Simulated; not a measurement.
# O4Na4Sc4, a composed functional: a self-consistent calculation at fixed positions

Program: an electronic-structure code (development build), plane waves with its own PAW datasets. The cell is a known structure type with other elements put in, at an estimated volume. It was generated, and needn't be a real material.

## Input

Lengths are in Å, energies in eV and positions fractional. Keys for the starting density, mixing and convergence are left out.

```yaml
crystal:
  lattice:
    - [0.0, 0.0, 4.958304]
    - [4.708051, -4.708051, 2.479152]
    - [4.708051, 4.708051, -2.479152]
  atoms:
    - { symbol: O, position: [0.0, 0.2917, 0.2917] }
    - { symbol: O, position: [0.2917, 0.7083, 0.2917] }
    - { symbol: O, position: [0.0, 0.7083, 0.7083] }
    - { symbol: O, position: [0.7083, 0.2917, 0.7083] }
    - { symbol: Na, position: [0.1736, 0.3264, 0.6736] }
    - { symbol: Na, position: [0.5, 0.3264, 0.3264] }
    - { symbol: Na, position: [0.8264, 0.6736, 0.3264] }
    - { symbol: Na, position: [0.5, 0.6736, 0.6736] }
    - { symbol: Sc, position: [0.1483, 0.0, 0.2966] }
    - { symbol: Sc, position: [0.1483, 0.7034, 0.0] }
    - { symbol: Sc, position: [0.8517, 0.0, 0.7034] }
    - { symbol: Sc, position: [0.8517, 0.2966, 0.0] }
kpoints:
  mp_grid: { grid: [4, 3, 3], shift: [0.5, 0.0, 0.0] }
magnetization:
  spin_polarized: false
scf:
  occupations: { method: fermi_dirac }
  lower_state_search: "off"
hamiltonian:
  pseudopotentials: { kind: paw }
  xc: { exchange: r2scan, correlation: pbe }
basis:
  ecutwfc: 500
```

## Result

- Free energy: -16799.5546 eV per cell, -1399.9629 eV per atom (its zero depends on the PAW datasets)
- Energy extrapolated to zero smearing: -16799.4765 eV per cell
- Valence electrons: 104
- k-points at the start of the run: 12
- Spin: not polarised

Electrons near each atom are the smooth valence density's integral over a sphere (radii in Å: O 0.95, Na 1.40, Sc 1.40). The spheres may overlap, only waves up to 11 Å⁻¹ are summed, and the values aren't ionic charges.

| Atom | Electrons |
|---|---|
| O 1 | 5.79 |
| O 2 | 5.79 |
| O 3 | 5.79 |
| O 4 | 5.79 |
| Na 5 | 8.32 |
| Na 6 | 8.32 |
| Na 7 | 8.32 |
| Na 8 | 8.32 |
| Sc 9 | 10.01 |
| Sc 10 | 10.01 |
| Sc 11 | 10.01 |
| Sc 12 | 10.01 |

Long-wave Fourier components of the smooth valence density, as its integral over the cell times exp(-iG·r), in electrons:

| h k l | d, Å | Re | Im |
|---|---|---|---|
| 0 0 1 | 6.658 | -7.46 | 0.00 |
| 0 1 0 | 6.658 | -7.46 | 0.00 |
| 0 1 1 | 4.708 | -1.61 | 0.00 |
| 0 1 -1 | 4.708 | -1.61 | 0.00 |
| 1 0 0 | 4.387 | 19.1 | 0.00 |
| 1 0 -1 | 4.387 | 19.1 | 0.00 |
| 1 1 0 | 4.387 | 19.1 | 0.00 |
| 1 1 -1 | 4.387 | 19.1 | 0.00 |
| 0 0 2 | 3.329 | -30.2 | 0.00 |
| 0 2 0 | 3.329 | -30.2 | 0.00 |
| 1 0 1 | 3.210 | -1.05 | 0.00 |
| 1 0 -2 | 3.210 | -1.06 | 0.00 |
| 1 1 1 | 3.210 | -1.06 | 0.00 |
| 1 1 -2 | 3.210 | -1.06 | 0.00 |

This state isn't known to be the ground state.
